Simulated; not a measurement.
# NaCd4P3, r2SCANh: a self-consistent calculation at fixed positions

Program: an electronic-structure code (development build), plane waves with its own PAW datasets. The cell is a known structure type with other elements put in, at an estimated volume. It was generated, and needn't be a real material.

## Input

Lengths are in Å, energies in eV and positions fractional. Keys for the starting density, mixing and convergence are left out.

```yaml
crystal:
  lattice:
    - [4.25408, 0.0, 0.0]
    - [-2.12704, 3.684147, 0.0]
    - [-2.12704, 1.228049, 11.524606]
  atoms:
    - { symbol: Na, position: [0.5, 0.5, 0.5] }
    - { symbol: Cd, position: [0.09027, 0.90973, 0.27081] }
    - { symbol: Cd, position: [0.90973, 0.09027, 0.72919] }
    - { symbol: Cd, position: [0.30177, 0.69823, 0.90531] }
    - { symbol: Cd, position: [0.69823, 0.30177, 0.09469] }
    - { symbol: P, position: [0.22904, 0.77096, 0.68712] }
    - { symbol: P, position: [0.77096, 0.22904, 0.31288] }
    - { symbol: P, position: [0.0, 0.0, 0.0] }
kpoints:
  mp_grid: { grid: [3, 3, 1], shift: [0, 0, 0] }
magnetization:
  spin_polarized: false
scf:
  occupations: { method: fermi_dirac }
hamiltonian:
  pseudopotentials: { kind: paw }
  xc: r2scanh
basis:
  ecutwfc: 500
```

## Result

The hybrid ran on the mesh above. Its free energy and density were then corrected to a 5×5×2 mesh, by adding the change that an r2SCAN run showed between the two meshes.

- Free energy: -36839.8545 eV per cell, -4604.9818 eV per atom (its zero depends on the PAW datasets)
- Valence electrons: 104
- k-points at the start of the run: 4
- Spin: not polarised

Electrons near each atom are the smooth valence density's integral over a sphere (radii in Å: Na 1.40, Cd 1.40, P 1.39). The spheres may overlap, only waves up to 11 Å⁻¹ are summed, and the values aren't ionic charges.

| Atom | Electrons |
|---|---|
| Na 1 | 8.15 |
| Cd 2 | 18.88 |
| Cd 3 | 18.88 |
| Cd 4 | 18.79 |
| Cd 5 | 18.79 |
| P 6 | 4.65 |
| P 7 | 4.65 |
| P 8 | 4.58 |

Long-wave Fourier components of the smooth valence density, as its integral over the cell times exp(-iG·r), in electrons:

| h k l | d, Å | Re | Im |
|---|---|---|---|
| 0 0 1 | 11.525 | 19.3 | 0.00 |
| 0 0 2 | 5.762 | -14.7 | 0.00 |
| 0 0 3 | 3.841 | 6.06 | 0.00 |
| 0 1 0 | 3.663 | 12.0 | 0.00 |
| 1 0 0 | 3.663 | 12.0 | 0.00 |
| 1 -1 -1 | 3.663 | 12.0 | 0.00 |
| 0 1 1 | 3.603 | -6.46 | 0.00 |
| 1 0 -1 | 3.603 | -6.46 | 0.00 |
| 1 -1 0 | 3.603 | -6.46 | 0.00 |
| 0 1 -1 | 3.389 | 2.40 | 0.00 |
| 1 0 1 | 3.389 | 2.40 | 0.00 |
| 1 -1 -2 | 3.389 | 2.40 | 0.00 |
| 0 1 2 | 3.251 | -57.3 | 0.00 |
| 1 0 -2 | 3.251 | -57.3 | 0.00 |

This state isn't known to be the ground state.
